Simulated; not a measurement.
# TlTi, a composed functional: a self-consistent calculation at fixed positions

Program: an electronic-structure code (development build), plane waves with its own PAW datasets. The cell is a known structure type with other elements put in, then strained and with its atoms displaced. It was generated, and needn't be a real material.

## Input

Lengths are in Å, energies in eV and positions fractional. Keys for the starting density, mixing and convergence are left out.

```yaml
crystal:
  lattice:
    - [3.178113, -0.006732, -0.010085]
    - [-0.006732, 3.163743, 0.003371]
    - [-0.014168, 0.004735, 4.418048]
  atoms:
    - { symbol: Tl, position: [0.022462, 0.994757, 0.009681] }
    - { symbol: Ti, position: [0.558994, 0.502634, 0.510475] }
kpoints:
  mp_grid: { grid: [6, 6, 4], shift: [0.5, 0.5, 0.0] }
magnetization:
  spin_polarized: false
scf:
  occupations: { method: methfessel_paxton, width: 0.1855 }
  lower_state_search: "off"
hamiltonian:
  pseudopotentials: { kind: paw }
  xc: { exchange: rpw86, correlation: lyp }
basis:
  ecutwfc: 420
```

## Result

- Free energy: -14032.5632 eV per cell, -7016.2816 eV per atom (its zero depends on the PAW datasets)
- Energy extrapolated to zero smearing: -14032.5656 eV per cell
- Valence electrons: 25
- k-points at the start of the run: 72
- Spin: not polarised

Electrons near each atom are the smooth valence density's integral over a sphere (radii in Å: Tl 1.40, Ti 1.40). The spheres may overlap, only waves up to 11 Å⁻¹ are summed, and the values aren't ionic charges.

| Atom | Electrons |
|---|---|
| Tl 1 | 11.44 |
| Ti 2 | 10.65 |

Long-wave Fourier components of the smooth valence density, as its integral over the cell times exp(-iG·r), in electrons:

| h k l | d, Å | Re | Im |
|---|---|---|---|
| 0 0 1 | 4.418 | 0.17 | 0.04 |
| 1 0 0 | 3.178 | 0.24 | 1.72 |
| 0 1 0 | 3.164 | -0.21 | 0.37 |
| 1 0 -1 | 2.588 | 11.9 | -2.39 |
| 0 1 1 | 2.575 | 12.1 | -0.69 |
| 1 0 1 | 2.572 | 11.4 | -3.85 |
| 0 1 -1 | 2.570 | 12.0 | 0.85 |
| 1 -1 0 | 2.247 | 9.72 | -2.71 |
| 1 1 0 | 2.237 | 9.63 | -2.56 |
| 0 0 2 | 2.209 | 9.97 | -1.27 |
| 1 -1 -1 | 2.008 | -0.91 | 0.96 |
| 1 1 -1 | 1.998 | -0.85 | 1.35 |
| 1 -1 1 | 1.998 | -0.78 | 1.10 |
| 1 1 1 | 1.994 | -0.67 | 1.48 |

This state isn't known to be the ground state.
